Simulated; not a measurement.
# FeBr2, a composed functional: a self-consistent calculation at fixed positions

Program: an electronic-structure code (development build), plane waves with its own PAW datasets. The cell is a known structure type with other elements put in, at an estimated volume. It was generated, and needn't be a real material.

## Input

Lengths are in Å, energies in eV and positions fractional. Keys for the starting density, mixing and convergence are left out.

```yaml
crystal:
  lattice:
    - [3.771659, 0.0, 0.0]
    - [-1.885829, 3.266358, 0.0]
    - [-1.885829, 1.088786, 6.159986]
  atoms:
    - { symbol: Fe, position: [0.0, 0.0, 0.0] }
    - { symbol: Br, position: [0.25, 0.75, 0.75] }
    - { symbol: Br, position: [0.75, 0.25, 0.25] }
kpoints:
  mp_grid: { grid: [6, 6, 3], shift: [0.5, 0.5, 0.0] }
magnetization:
  spin_polarized: false
scf:
  occupations: { method: fermi_dirac }
  lower_state_search: "off"
hamiltonian:
  pseudopotentials: { kind: paw }
  xc: { exchange: { rpbe: 0.76, rpw86: 0.24 }, correlation: vwn5 }
basis:
  ecutwfc: 420
```

## Result

- Free energy: -10191.5127 eV per cell, -3397.1709 eV per atom (its zero depends on the PAW datasets)
- Energy extrapolated to zero smearing: -10191.4952 eV per cell
- Valence electrons: 30
- k-points at the start of the run: 33
- Spin: not polarised

Electrons near each atom are the smooth valence density's integral over a sphere (radii in Å: Fe 1.40, Br 1.40). The spheres may overlap, only waves up to 11 Å⁻¹ are summed, and the values aren't ionic charges.

| Atom | Electrons |
|---|---|
| Fe 1 | 15.15 |
| Br 2 | 6.07 |
| Br 3 | 6.07 |

Long-wave Fourier components of the smooth valence density, as the integral over the cell of the density times exp(-iG·r), in electrons:

| h k l | d, Å | Re | Im |
|---|---|---|---|
| 0 0 1 | 6.160 | 14.5 | 0.00 |
| 0 1 0 | 3.216 | 11.8 | 0.00 |
| 1 0 0 | 3.216 | 11.8 | 0.00 |
| 1 -1 -1 | 3.216 | 11.8 | 0.00 |
| 0 0 2 | 3.080 | 5.60 | 0.00 |
| 0 1 1 | 3.080 | 5.57 | 0.00 |
| 1 0 -1 | 3.080 | 5.57 | 0.00 |
| 1 -1 0 | 3.080 | 5.57 | 0.00 |
| 0 1 -1 | 2.667 | 15.1 | 0.00 |
| 1 0 1 | 2.667 | 15.1 | 0.00 |
| 1 -1 -2 | 2.667 | 15.1 | 0.00 |
| 0 1 2 | 2.447 | 10.0 | 0.00 |
| 1 0 -2 | 2.447 | 10.0 | 0.00 |
| 1 -1 1 | 2.447 | 10.0 | 0.00 |

This state isn't known to be the ground state. Spin polarisation was switched off, and a magnetic state may lie much lower.
